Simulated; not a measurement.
# Mg2Fe4O8, PBE: a self-consistent calculation at fixed positions

Program: an electronic-structure code (development build), plane waves with its own PAW datasets. The cell is strained, with displaced atoms. It was generated, and needn't be a real material.

## Input

Lengths are in Å, energies in eV and positions fractional. Keys for the starting density, mixing and convergence are left out.

```yaml
crystal:
  lattice:
    - [-0.001716, 4.282844, 4.274972]
    - [4.278764, 0.001822, 4.271433]
    - [4.282188, 4.282729, -0.001601]
  atoms:
    - { symbol: Mg, position: [0.001307, 0.99728, 0.002228], spin: 0.0 }
    - { symbol: Mg, position: [0.250239, 0.246727, 0.245185], spin: 0.0 }
    - { symbol: Fe, position: [0.632032, 0.626079, 0.619906], spin: 4.0 }
    - { symbol: Fe, position: [0.134002, 0.622343, 0.610693], spin: -4.0 }
    - { symbol: Fe, position: [0.638792, 0.625921, 0.122147], spin: 4.0 }
    - { symbol: Fe, position: [0.634486, 0.116575, 0.630893], spin: -4.0 }
    - { symbol: O, position: [0.364847, 0.368096, 0.389927], spin: 0.0 }
    - { symbol: O, position: [0.377359, 0.873909, 0.871702], spin: 0.0 }
    - { symbol: O, position: [0.356176, 0.375991, 0.880112], spin: 0.0 }
    - { symbol: O, position: [0.87056, 0.378299, 0.866499], spin: 0.0 }
    - { symbol: O, position: [0.85876, 0.377019, 0.385148], spin: 0.0 }
    - { symbol: O, position: [0.88518, 0.866699, 0.877318], spin: 0.0 }
    - { symbol: O, position: [0.376903, 0.868761, 0.380698], spin: 0.0 }
    - { symbol: O, position: [0.875061, 0.875584, 0.378017], spin: 0.0 }
kpoints:
  mp_grid: { grid: [4, 4, 4], shift: [0.0, 0.0, 0.0] }
magnetization:
  spin_polarized: true
scf:
  occupations: { method: fermi_dirac }
hamiltonian:
  pseudopotentials: { kind: paw }
  xc: pbe
basis:
  ecutwfc: 420
```

## Result

- Free energy: -26309.6148 eV per cell, -1879.2582 eV per atom (its zero depends on the PAW datasets)
- Energy extrapolated to zero smearing: -26309.5597 eV per cell
- Valence electrons: 132
- k-points at the start of the run: 36
- Spin: collinear
- Total spin moment of the cell: about 0.1 μB

Electrons near each atom are the smooth valence density's integral over a sphere (radii in Å: Mg 1.40, Fe 1.40, O 0.95). The spheres may overlap, only waves up to 11 Å⁻¹ are summed, and the values aren't ionic charges. The spin moments are the program's own, from other spheres that don't overlap.

| Atom | Electrons | Spin moment, μB |
|---|---|---|
| Mg 1 | 10.57 | 0.00 |
| Mg 2 | 10.48 | 0.00 |
| Fe 3 | 15.38 | 3.72 |
| Fe 4 | 15.41 | -3.68 |
| Fe 5 | 15.29 | 3.72 |
| Fe 6 | 15.32 | -3.72 |
| O 7 | 5.65 | -0.17 |
| O 8 | 5.66 | 0.10 |
| O 9 | 5.67 | -0.13 |
| O 10 | 5.66 | 0.14 |
| O 11 | 5.68 | 0.11 |
| O 12 | 5.68 | -0.05 |
| O 13 | 5.68 | 0.10 |
| O 14 | 5.69 | -0.09 |

Long-wave Fourier components of the smooth valence density, as its integral over the cell times exp(-iG·r), in electrons:

| h k l | d, Å | Re | Im |
|---|---|---|---|
| 1 0 0 | 4.943 | -9.19 | 11.6 |
| 0 0 1 | 4.943 | -12.0 | 11.0 |
| 1 1 1 | 4.941 | -11.7 | -10.4 |
| 0 1 0 | 4.938 | -10.6 | 11.8 |
| 1 0 1 | 4.282 | 0.04 | -0.40 |
| 0 1 1 | 4.281 | 1.56 | -0.33 |
| 1 1 0 | 4.274 | -1.73 | -0.04 |
| 1 1 2 | 3.028 | 14.1 | 2.42 |
| 1 -1 0 | 3.027 | 14.3 | 0.16 |
| 1 0 -1 | 3.027 | 14.4 | 0.63 |
| 2 1 1 | 3.026 | 14.0 | -1.35 |
| 0 1 -1 | 3.024 | 14.2 | -0.95 |
| 1 2 1 | 3.023 | 14.2 | 0.28 |
| 0 1 2 | 2.582 | 17.4 | 22.4 |

This state isn't known to be the ground state.
